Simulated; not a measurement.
# C2HgN2Se2, PBE: a self-consistent calculation at fixed positions

Program: an electronic-structure code (development build), plane waves with its own PAW datasets. The cell is a known structure type with other elements put in, then strained and with its atoms displaced. It was generated, and needn't be a real material.

## Input

Lengths are in Å, energies in eV and positions fractional. Keys for the starting density, mixing and convergence are left out.

```yaml
crystal:
  lattice:
    - [-0.049354, 4.178231, 0.140879]
    - [5.688363, -2.155528, -0.042706]
    - [0.58396, -0.230563, -6.672327]
  atoms:
    - { symbol: C, position: [0.25487, 0.508841, 0.783424] }
    - { symbol: C, position: [0.733288, 0.471672, 0.221041] }
    - { symbol: Hg, position: [0.010625, 0.005599, 0.00523] }
    - { symbol: "N", position: [0.354648, 0.720491, 0.82088] }
    - { symbol: "N", position: [0.633072, 0.278199, 0.167986] }
    - { symbol: Se, position: [0.118304, 0.264797, 0.667488] }
    - { symbol: Se, position: [0.882492, 0.748462, 0.309194] }
kpoints:
  mp_grid: { grid: [5, 3, 3], shift: [0.5, 0.0, 0.0] }
magnetization:
  spin_polarized: false
scf:
  occupations: { method: fermi_dirac }
  lower_state_search: "off"
hamiltonian:
  pseudopotentials: { kind: paw }
  xc: pbe
basis:
  ecutwfc: 420
```

## Result

- Free energy: -26017.6701 eV per cell, -3716.8100 eV per atom (its zero depends on the PAW datasets)
- Energy extrapolated to zero smearing: -26017.6701 eV per cell
- Valence electrons: 70
- k-points at the start of the run: 23
- Spin: not polarised

Electrons near each atom are the smooth valence density's integral over a sphere (radii in Å: C 1.06, Hg 1.40, N 1.02, Se 1.40). The spheres may overlap, only waves up to 11 Å⁻¹ are summed, and the values aren't ionic charges.

| Atom | Electrons |
|---|---|
| C 1 | 4.74 |
| C 2 | 4.82 |
| Hg 3 | 18.55 |
| N 4 | 5.07 |
| N 5 | 5.24 |
| Se 6 | 15.55 |
| Se 7 | 15.48 |

Long-wave Fourier components of the smooth valence density, as its integral over the cell times exp(-iG·r), in electrons:

| h k l | d, Å | Re | Im |
|---|---|---|---|
| 0 0 1 | 6.664 | 11.1 | -1.32 |
| 0 1 0 | 5.644 | 7.50 | -0.90 |
| 0 1 1 | 4.490 | 30.3 | -0.72 |
| 0 1 -1 | 4.144 | -1.05 | 2.32 |
| 1 -1 0 | 3.935 | 25.2 | -0.01 |
| 1 0 0 | 3.889 | 27.5 | -1.25 |
| 1 -1 -1 | 3.533 | 32.0 | -0.39 |
| 1 0 -1 | 3.411 | -20.0 | 0.88 |
| 0 0 2 | 3.332 | -9.75 | -3.21 |
| 1 0 1 | 3.309 | 27.6 | -0.51 |
| 1 -1 1 | 3.260 | -20.3 | -3.61 |
| 0 1 2 | 2.977 | -4.57 | -3.13 |
| 0 2 0 | 2.822 | -11.1 | 1.38 |
| 1 -2 0 | 2.819 | 1.37 | -1.22 |

This state isn't known to be the ground state.
